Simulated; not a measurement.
# AuCoO2, r2SCANh: a self-consistent calculation at fixed positions

Program: an electronic-structure code (development build), plane waves with its own PAW datasets. The cell is a known structure type with other elements put in, then strained and with its atoms displaced. It was generated, and needn't be a real material.

## Input

Lengths are in Å, energies in eV and positions fractional. Keys for the starting density, mixing and convergence are left out.

```yaml
crystal:
  lattice:
    - [1.470787, 2.530871, -0.03854]
    - [-1.401287, 2.490745, 0.021103]
    - [-0.148113, -1.694962, 6.050188]
  atoms:
    - { symbol: Au, position: [0.019492, 0.979967, 0.990871] }
    - { symbol: Co, position: [0.488346, 0.492926, 0.505276], spin: 3.0 }
    - { symbol: O, position: [0.077535, 0.115842, 0.362277] }
    - { symbol: O, position: [0.879495, 0.894777, 0.665801] }
kpoints:
  mp_grid: { grid: [4, 4, 2], shift: [0, 0, 0] }
magnetization:
  spin_polarized: true
scf:
  occupations: { method: gaussian, width: 0.0792 }
hamiltonian:
  pseudopotentials: { kind: paw }
  xc: r2scanh
basis:
  ecutwfc: 500
```

## Result

The hybrid ran on the mesh above. Its free energy and density were then corrected to a 7×7×3 mesh, by adding the change that an r2SCAN run showed between the two meshes.

- Free energy: -19427.7234 eV per cell, -4856.9309 eV per atom (its zero depends on the PAW datasets)
- Valence electrons: 48
- k-points at the start of the run: 20
- Spin: collinear, with every site's spin moment under 0.01 μB

Electrons near each atom are the smooth valence density's integral over a sphere (radii in Å: Au 1.40, Co 1.39, O 0.95). The spheres may overlap, only waves up to 11 Å⁻¹ are summed, and the values aren't ionic charges.

| Atom | Electrons |
|---|---|
| Au 1 | 18.00 |
| Co 2 | 17.99 |
| O 3 | 5.77 |
| O 4 | 5.81 |

Long-wave Fourier components of the smooth valence density, as its integral over the cell times exp(-iG·r), in electrons:

| h k l | d, Å | Re | Im |
|---|---|---|---|
| 0 0 1 | 6.040 | -5.27 | 2.03 |
| 0 0 2 | 3.020 | 21.4 | 1.06 |
| 1 1 -1 | 2.488 | 3.35 | -1.26 |
| 1 0 0 | 2.484 | 4.52 | -1.15 |
| 1 0 -1 | 2.454 | 20.4 | -0.49 |
| 0 1 0 | 2.450 | 4.07 | 0.49 |
| 1 1 0 | 2.415 | 22.1 | 1.52 |
| 0 1 -1 | 2.357 | 20.3 | 1.48 |
| 1 1 -2 | 2.201 | 11.8 | -0.89 |
| 0 1 1 | 2.193 | 11.8 | 2.41 |
| 1 0 1 | 2.167 | 11.9 | -0.41 |
| 1 0 -2 | 2.109 | -7.39 | -4.84 |
| 1 1 1 | 2.058 | -8.17 | -0.45 |
| 0 0 3 | 2.014 | 3.44 | 0.72 |

This state isn't known to be the ground state. A hybrid can settle in a wrong state on a partly filled d or f shell, so these values are doubtful.
